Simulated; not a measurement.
# P2Cu3K3, PBE: a self-consistent calculation at fixed positions

Program: an electronic-structure code (development build), plane waves with its own PAW datasets. The cell is strained, with displaced atoms. It was generated, and needn't be a real material.

## Input

Lengths are in Å, energies in eV and positions fractional. Keys for the starting density, mixing and convergence are left out.

```yaml
crystal:
  lattice:
    - [2.950681, 5.030445, 0.037626]
    - [-2.700721, 4.88613, 0.026019]
    - [-0.069839, -3.262848, 6.694625]
  atoms:
    - { symbol: P, position: [0.750716, 0.741558, 0.225673] }
    - { symbol: P, position: [0.255, 0.256717, 0.763928] }
    - { symbol: Cu, position: [0.503536, 0.495894, 0.99876] }
    - { symbol: Cu, position: [3.4e-05, 0.498428, 0.990957] }
    - { symbol: Cu, position: [0.51728, 0.988752, 0.995754] }
    - { symbol: K, position: [0.505914, 0.508666, 0.505144] }
    - { symbol: K, position: [0.0907, 0.101787, 0.278604] }
    - { symbol: K, position: [0.900111, 0.911748, 0.712092] }
kpoints:
  mp_grid: { grid: [4, 4, 3], shift: [0.0, 0.5, 0.0] }
magnetization:
  spin_polarized: false
scf:
  occupations: { method: fermi_dirac }
  lower_state_search: "off"
hamiltonian:
  pseudopotentials: { kind: paw }
  xc: pbe
basis:
  ecutwfc: 420
```

## Result

- Free energy: -26002.9362 eV per cell, -3250.3670 eV per atom (its zero depends on the PAW datasets)
- Energy extrapolated to zero smearing: -26002.9360 eV per cell
- Valence electrons: 94
- k-points at the start of the run: 24
- Spin: not polarised

Electrons near each atom are the smooth valence density's integral over a sphere (radii in Å: P 1.39, Cu 1.40, K 1.40). The spheres may overlap, only waves up to 11 Å⁻¹ are summed, and the values aren't ionic charges.

| Atom | Electrons |
|---|---|
| P 1 | 4.70 |
| P 2 | 4.65 |
| Cu 3 | 18.54 |
| Cu 4 | 18.61 |
| Cu 5 | 18.66 |
| K 6 | 7.85 |
| K 7 | 7.87 |
| K 8 | 7.87 |

Long-wave Fourier components of the smooth valence density, as its integral over the cell times exp(-iG·r), in electrons:

| h k l | d, Å | Re | Im |
|---|---|---|---|
| 0 0 1 | 6.715 | 43.8 | 1.82 |
| 1 0 0 | 4.878 | -12.4 | 2.80 |
| 1 1 -1 | 4.796 | -12.7 | 1.75 |
| 0 1 0 | 4.674 | -12.7 | 0.48 |
| 1 0 -1 | 4.473 | -11.6 | 2.12 |
| 1 1 0 | 4.467 | -11.9 | -0.06 |
| 0 1 -1 | 4.329 | -11.6 | 0.89 |
| 1 0 1 | 3.571 | -13.2 | 1.59 |
| 1 1 -2 | 3.510 | -13.0 | 2.90 |
| 0 1 1 | 3.481 | -13.3 | -0.25 |
| 0 0 2 | 3.358 | 36.4 | 1.54 |
| 1 1 1 | 3.145 | -31.0 | -0.18 |
| 1 0 -2 | 3.127 | -31.0 | 1.49 |
| 0 1 -2 | 3.082 | -30.6 | 2.66 |

This state isn't known to be the ground state.
